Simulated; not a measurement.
# YSi2NiPt, PBE with spin-orbit coupling: a self-consistent calculation at fixed positions

Program: an electronic-structure code (development build), plane waves with its own PAW datasets. The cell is a crystal's, with a point defect. It was generated, and needn't be a real material.

## Input

Lengths are in Å, energies in eV and positions fractional. Keys for the starting density, mixing and convergence are left out.

```yaml
crystal:
  lattice:
    - [-0.060288, 4.10877, -0.097795]
    - [4.180106, -0.060288, 0.030107]
    - [2.024403, 2.139575, -4.883616]
  atoms:
    - { symbol: "Y", position: [0.009809, 0.030678, 0.992805] }
    - { symbol: Si, position: [0.375062, 0.359588, 0.247301] }
    - { symbol: Si, position: [0.673761, 0.63082, 0.746918] }
    - { symbol: Ni, position: [0.758344, 0.2366, 0.482748], spin: 2, spin_axis: [0.35496, 0.37516, -0.8563] }
    - { symbol: Pt, position: [0.169424, 0.735632, 0.504475] }
kpoints:
  mp_grid: { grid: [5, 5, 4], shift: [0.0, 0.5, 0.0] }
magnetization:
  noncollinear: true
  spin_orbit: true
scf:
  occupations: { method: fermi_dirac }
hamiltonian:
  pseudopotentials: { kind: paw_fr }
  xc: pbe
basis:
  ecutwfc: 420
```

## Result

- Free energy: -23520.9386 eV per cell, -4704.1877 eV per atom (its zero depends on the PAW datasets)
- Energy extrapolated to zero smearing: -23520.8980 eV per cell
- Valence electrons: 55
- k-points at the start of the run: 100
- Spin: spinor wavefunctions, with every site's spin moment under 0.01 μB

Electrons near each atom are the smooth valence density's integral over a sphere (radii in Å: Y 1.40, Si 1.40, Ni 1.38, Pt 1.40). The spheres may overlap, only waves up to 11 Å⁻¹ are summed, and the values aren't ionic charges.

| Atom | Electrons |
|---|---|
| Y 1 | 8.85 |
| Si 2 | 3.75 |
| Si 3 | 4.85 |
| Ni 4 | 17.86 |
| Pt 5 | 17.58 |

Long-wave Fourier components of the smooth valence density, as its integral over the cell times exp(-iG·r), in electrons:

| h k l | d, Å | Re | Im |
|---|---|---|---|
| 0 0 1 | 4.845 | -22.7 | -0.95 |
| 0 1 0 | 3.856 | 4.18 | -3.36 |
| 1 0 1 | 3.845 | -1.51 | -3.15 |
| 0 1 1 | 3.818 | 1.71 | 0.61 |
| 1 0 0 | 3.717 | 11.5 | 3.61 |
| 1 -1 0 | 2.971 | -16.1 | -2.29 |
| 1 1 1 | 2.887 | -15.3 | -8.85 |
| 1 0 2 | 2.599 | 7.05 | 4.06 |
| 1 -1 1 | 2.583 | 25.5 | 3.92 |
| 0 1 -1 | 2.572 | 6.55 | 2.36 |
| 0 1 2 | 2.539 | 8.37 | -3.18 |
| 1 1 2 | 2.507 | 23.9 | 6.99 |
| 1 -1 -1 | 2.485 | 23.8 | 1.26 |
| 1 0 -1 | 2.482 | -1.70 | -5.19 |

This state isn't known to be the ground state.
